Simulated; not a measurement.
# AlZr4PbO3, a composed functional: a self-consistent calculation at fixed positions

Program: an electronic-structure code (development build), plane waves with its own PAW datasets. The cell is a stack of two films. It was generated, and needn't be a real material.

## Input

Lengths are in Å, energies in eV and positions fractional. Keys for the starting density, mixing and convergence are left out.

```yaml
crystal:
  lattice:
    - [4.274581, -0.079238, 0.082327]
    - [0.079548, -4.207291, 0.008653]
    - [0.180807, -0.018929, 9.699918]
  atoms:
    - { symbol: Al, position: [0.117035, 0.724985, 0.368389] }
    - { symbol: Zr, position: [0.128457, 0.196574, 0.127956] }
    - { symbol: Zr, position: [0.643154, 0.228543, 0.3789] }
    - { symbol: Zr, position: [0.621749, 0.671343, 0.126591] }
    - { symbol: Pb, position: [0.499048, 0.757886, 0.66344] }
    - { symbol: O, position: [0.003062, 0.834758, 0.877549] }
    - { symbol: O, position: [0.988951, 0.302801, 0.6458] }
    - { symbol: O, position: [0.493611, 0.287016, 0.86461] }
    - { symbol: Zr, position: [0.993776, 0.29324, 0.863922] }
kpoints:
  mp_grid: { grid: [4, 4, 2], shift: [0.5, 0.0, 0.5] }
magnetization:
  spin_polarized: false
scf:
  occupations: { method: gaussian, width: 0.0155 }
  lower_state_search: "off"
hamiltonian:
  pseudopotentials: { kind: paw }
  xc: { exchange: r2scan, correlation: pbesol }
basis:
  ecutwfc: 500
```

## Result

- Free energy: -30996.3919 eV per cell, -3444.0435 eV per atom (its zero depends on the PAW datasets)
- Energy extrapolated to zero smearing: -30996.3911 eV per cell
- Valence electrons: 83
- k-points at the start of the run: 16
- Spin: not polarised

Electrons near each atom are the smooth valence density's integral over a sphere (radii in Å: Al 1.40, Zr 1.40, Pb 1.40, O 0.95). The spheres may overlap, only waves up to 11 Å⁻¹ are summed, and the values aren't ionic charges.

| Atom | Electrons |
|---|---|
| Al 1 | 2.02 |
| Zr 2 | 10.20 |
| Zr 3 | 9.87 |
| Zr 4 | 10.03 |
| Pb 5 | 11.76 |
| O 6 | 5.74 |
| O 7 | 5.56 |
| O 8 | 5.69 |
| Zr 9 | 10.43 |

Long-wave Fourier components of the smooth valence density, as its integral over the cell times exp(-iG·r), in electrons:

| h k l | d, Å | Re | Im |
|---|---|---|---|
| 0 0 1 | 9.695 | 10.7 | 7.07 |
| 0 0 2 | 4.847 | -8.68 | -2.45 |
| 1 0 0 | 4.270 | -0.62 | 5.56 |
| 0 1 0 | 4.205 | -2.24 | -10.7 |
| 1 0 1 | 3.963 | 12.9 | 0.20 |
| 0 1 1 | 3.862 | -3.60 | -3.72 |
| 1 0 -1 | 3.854 | 6.38 | -8.25 |
| 0 1 -1 | 3.854 | 1.83 | -1.24 |
| 1 0 2 | 3.266 | -2.17 | 5.79 |
| 0 0 3 | 3.232 | -5.02 | -1.86 |
| 0 1 2 | 3.181 | 14.8 | 1.47 |
| 0 1 -2 | 3.172 | -13.5 | -3.56 |
| 1 0 -2 | 3.146 | 6.47 | -4.94 |
| 1 1 0 | 3.054 | 0.52 | -15.9 |

This state isn't known to be the ground state.
